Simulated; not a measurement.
# Cm2As2, PBE: a self-consistent calculation at fixed positions

Program: an electronic-structure code (development build), plane waves with its own PAW datasets. The cell is strained, with displaced atoms. It was generated, and needn't be a real material.

## Input

Lengths are in Å, energies in eV and positions fractional. Keys for the starting density, mixing and convergence are left out.

```yaml
crystal:
  lattice:
    - [-3.019903, 5.942521, 2.866326]
    - [3.099754, -0.002626, 2.951428]
    - [3.08119, 2.993935, 0.015938]
  atoms:
    - { symbol: Cm, position: [0.252161, 0.729524, 0.516425] }
    - { symbol: Cm, position: [0.749214, 0.267194, 0.479352] }
    - { symbol: As, position: [0.99887, 0.99879, 0.021657] }
    - { symbol: As, position: [0.50244, 0.500154, 0.022665] }
kpoints:
  mp_grid: { grid: [3, 5, 5], shift: [0.5, 0.5, 0.5] }
magnetization:
  spin_polarized: true
scf:
  occupations: { method: fermi_dirac }
hamiltonian:
  pseudopotentials: { kind: paw }
  xc: pbe
basis:
  ecutwfc: 420
```

## Result

- Free energy: -42106.1290 eV per cell, -10526.5322 eV per atom (its zero depends on the PAW datasets)
- Energy extrapolated to zero smearing: -42106.1159 eV per cell
- Valence electrons: 66
- k-points at the start of the run: 38
- Spin: collinear
- Total spin moment of the cell: about 13.9 μB

Electrons near each atom are the smooth valence density's integral over a sphere (radii in Å: Cm 1.40, As 1.40). The spheres may overlap, only waves up to 11 Å⁻¹ are summed, and the values aren't ionic charges. The spin moments are the program's own, from other spheres that don't overlap.

| Atom | Electrons | Spin moment, μB |
|---|---|---|
| Cm 1 | 15.31 | 6.67 |
| Cm 2 | 15.32 | 6.65 |
| As 3 | 14.22 | -0.09 |
| As 4 | 14.23 | -0.08 |

Long-wave Fourier components of the smooth valence density, as its integral over the cell times exp(-iG·r), in electrons:

| h k l | d, Å | Re | Im |
|---|---|---|---|
| 1 0 0 | 6.823 | -0.28 | 0.32 |
| 0 1 1 | 3.700 | 0.06 | 0.18 |
| 1 0 1 | 3.610 | 2.88 | 0.35 |
| 0 1 0 | 3.571 | -2.65 | 0.06 |
| 1 -1 0 | 3.478 | 0.50 | 0.15 |
| 1 1 1 | 3.472 | 0.11 | -3.53 |
| 0 0 1 | 3.449 | 0.30 | -3.37 |
| 2 0 0 | 3.412 | 0.42 | 0.00 |
| 1 -1 -1 | 3.070 | 39.9 | 2.18 |
| 2 0 1 | 2.983 | 38.7 | -2.89 |
| 1 1 0 | 2.922 | 38.2 | 0.09 |
| 2 -1 0 | 2.775 | 2.42 | 0.30 |
| 1 0 -1 | 2.728 | -1.88 | 0.17 |
| 2 1 1 | 2.714 | 0.36 | 0.56 |

This state isn't known to be the ground state. An open f shell has many self-consistent states, and a run often ends in a higher one.
